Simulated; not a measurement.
# K4Se8Nb4, a composed functional: a self-consistent calculation at fixed positions

Program: an electronic-structure code (development build), plane waves with its own PAW datasets. The cell is a slab in vacuum. It was generated, and needn't be a real material.

## Input

Lengths are in Å, energies in eV and positions fractional. Keys for the starting density, mixing and convergence are left out.

```yaml
crystal:
  lattice:
    - [3.373302, 0.0, 0.0]
    - [-0.339075, -17.344391, 0.0]
    - [0.0, 0.0, 22.59878027]
  atoms:
    - { symbol: K, position: [0.920027, 0.004762, 0.38641731], spin: 0.0 }
    - { symbol: K, position: [0.45871, 0.006992, 0.52026236], spin: 0.0 }
    - { symbol: K, position: [0.93669, 0.501753, 0.38717952], spin: 0.0 }
    - { symbol: K, position: [0.477615, 0.506019, 0.5294499], spin: 0.0 }
    - { symbol: Se, position: [0.95465, 0.15686, 0.4816539], spin: 0.0 }
    - { symbol: Se, position: [0.511361, 0.163905, 0.62387351], spin: 0.0 }
    - { symbol: Se, position: [0.416234, 0.655297, 0.43591542], spin: 0.0 }
    - { symbol: Se, position: [0.026284, 0.668289, 0.56935952], spin: 0.0 }
    - { symbol: Se, position: [0.003745, 0.3552, 0.48835888], spin: 0.0 }
    - { symbol: Se, position: [0.486592, 0.356546, 0.61656904], spin: 0.0 }
    - { symbol: Se, position: [0.427993, 0.849215, 0.44325243], spin: 0.0 }
    - { symbol: Se, position: [0.952246, 0.850075, 0.58116499], spin: 0.0 }
    - { symbol: Nb, position: [0.966826, 0.245103, 0.3761265], spin: 1.0 }
    - { symbol: Nb, position: [0.471525, 0.263198, 0.51769649], spin: -1.0 }
    - { symbol: Nb, position: [0.915749, 0.75214, 0.38344658], spin: 1.0 }
    - { symbol: Nb, position: [0.477783, 0.757907, 0.52827306], spin: -1.0 }
kpoints:
  mp_grid: { grid: [5, 1, 1], shift: [0.5, 0.5, 0.0] }
magnetization:
  spin_polarized: true
scf:
  occupations: { method: fermi_dirac }
hamiltonian:
  pseudopotentials: { kind: paw }
  xc: { exchange: { rpw86: 0.11, pbe: 0.89 }, correlation: pbe }
efield:
  axis: 3
  dipole_correction: true
basis:
  ecutwfc: 420
```

## Result

- Free energy: -68169.6990 eV per cell, -4260.6062 eV per atom (its zero depends on the PAW datasets)
- Energy extrapolated to zero smearing: -68169.5247 eV per cell
- Valence electrons: 216
- k-points at the start of the run: 3
- Spin: collinear

Electrons near each atom are the smooth valence density's integral over a sphere (radii in Å: K 1.40, Se 1.40, Nb 1.40). The spheres may overlap, only waves up to 11 Å⁻¹ are summed, and the values aren't ionic charges. The spin moments are the program's own, from other spheres that don't overlap.

| Atom | Electrons | Spin moment, μB |
|---|---|---|
| K 1 | 7.83 | 0.00 |
| K 2 | 7.86 | 0.00 |
| K 3 | 7.83 | 0.00 |
| K 4 | 7.86 | 0.00 |
| Se 5 | 15.11 | 0.03 |
| Se 6 | 14.62 | 0.07 |
| Se 7 | 15.11 | 0.01 |
| Se 8 | 15.22 | 0.01 |
| Se 9 | 15.28 | 0.01 |
| Se 10 | 14.71 | 0.08 |
| Se 11 | 15.15 | 0.02 |
| Se 12 | 15.03 | 0.01 |
| Nb 13 | 10.91 | -1.57 |
| Nb 14 | 11.41 | 0.06 |
| Nb 15 | 11.13 | -0.56 |
| Nb 16 | 11.49 | 0.01 |

Long-wave Fourier components of the smooth valence density, as its integral over the cell times exp(-iG·r), in electrons:

| h k l | d, Å | Re | Im |
|---|---|---|---|
| 0 0 1 | 22.599 | -187 | -1.05 |
| 0 1 0 | 17.344 | -0.58 | 0.66 |
| 0 1 1 | 13.759 | 12.3 | -3.96 |
| 0 1 -1 | 13.759 | -10.6 | -2.90 |
| 0 0 2 | 11.299 | 116 | 0.06 |
| 0 1 2 | 9.467 | -16.6 | 9.40 |
| 0 1 -2 | 9.467 | 13.6 | 6.79 |
| 0 2 0 | 8.672 | -58.4 | 4.60 |
| 0 2 1 | 8.097 | 46.1 | -7.66 |
| 0 2 -1 | 8.097 | 54.1 | -1.44 |
| 0 0 3 | 7.533 | -38.3 | 2.43 |
| 0 1 3 | 6.909 | 9.78 | -9.22 |
| 0 1 -3 | 6.909 | -6.54 | -4.48 |
| 0 2 2 | 6.880 | -23.1 | 9.55 |

This state isn't known to be the ground state.
